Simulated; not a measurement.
# Br2N2Sc2, HSE06: a self-consistent calculation at fixed positions

Program: an electronic-structure code (development build), plane waves with its own PAW datasets. The cell is a known structure type with other elements put in, then strained and with its atoms displaced. It was generated, and needn't be a real material.

## Input

Lengths are in Å, energies in eV and positions fractional. Keys for the starting density, mixing and convergence are left out.

```yaml
crystal:
  lattice:
    - [3.502863, -0.019516, 0.006177]
    - [-0.021735, 3.922233, -0.027904]
    - [0.015137, -0.061392, 8.745024]
  atoms:
    - { symbol: Br, position: [0.232196, 0.253441, 0.171702] }
    - { symbol: Br, position: [0.758383, 0.766162, 0.83436] }
    - { symbol: "N", position: [0.759664, 0.753864, 0.466519] }
    - { symbol: "N", position: [0.24414, 0.247346, 0.538178] }
    - { symbol: Sc, position: [0.771401, 0.239756, 0.392409] }
    - { symbol: Sc, position: [0.258385, 0.752561, 0.606117] }
kpoints:
  mp_grid: { grid: [4, 3, 1], shift: [0, 0, 0] }
magnetization:
  spin_polarized: false
scf:
  occupations: { method: fermi_dirac }
hamiltonian:
  pseudopotentials: { kind: paw }
  xc: hse06
basis:
  ecutwfc: 420
```

## Result

The hybrid ran on the mesh above. Its free energy and density were then corrected to a 5×5×2 mesh, by adding the change that a PBE run showed between the two meshes.

- Free energy: -10615.5309 eV per cell, -1769.2552 eV per atom (its zero depends on the PAW datasets)
- Valence electrons: 46
- k-points at the start of the run: 7
- Spin: not polarised

Electrons near each atom are the smooth valence density's integral over a sphere (radii in Å: Br 1.40, N 1.02, Sc 1.40). The spheres may overlap, only waves up to 11 Å⁻¹ are summed, and the values aren't ionic charges.

| Atom | Electrons |
|---|---|
| Br 1 | 6.14 |
| Br 2 | 6.10 |
| N 3 | 4.84 |
| N 4 | 4.83 |
| Sc 5 | 10.07 |
| Sc 6 | 10.09 |

Long-wave Fourier components of the smooth valence density, as its integral over the cell times exp(-iG·r), in electrons:

| h k l | d, Å | Re | Im |
|---|---|---|---|
| 0 0 1 | 8.744 | -18.9 | -0.05 |
| 0 0 2 | 4.372 | 6.47 | -0.01 |
| 0 1 0 | 3.922 | 1.11 | -0.01 |
| 0 1 -1 | 3.597 | 13.3 | -0.16 |
| 0 1 1 | 3.560 | -14.1 | 0.21 |
| 1 0 0 | 3.503 | 1.58 | -0.07 |
| 1 0 1 | 3.255 | 3.57 | -0.79 |
| 1 0 -1 | 3.248 | -4.63 | 1.19 |
| 0 1 -2 | 2.940 | -4.37 | -0.17 |
| 0 0 3 | 2.915 | -5.42 | 0.61 |
| 0 1 2 | 2.899 | 4.68 | 0.99 |
| 1 0 2 | 2.738 | -17.8 | 1.09 |
| 1 0 -2 | 2.729 | 18.1 | -0.88 |
| 1 -1 0 | 2.627 | -0.72 | 1.66 |

This state isn't known to be the ground state.
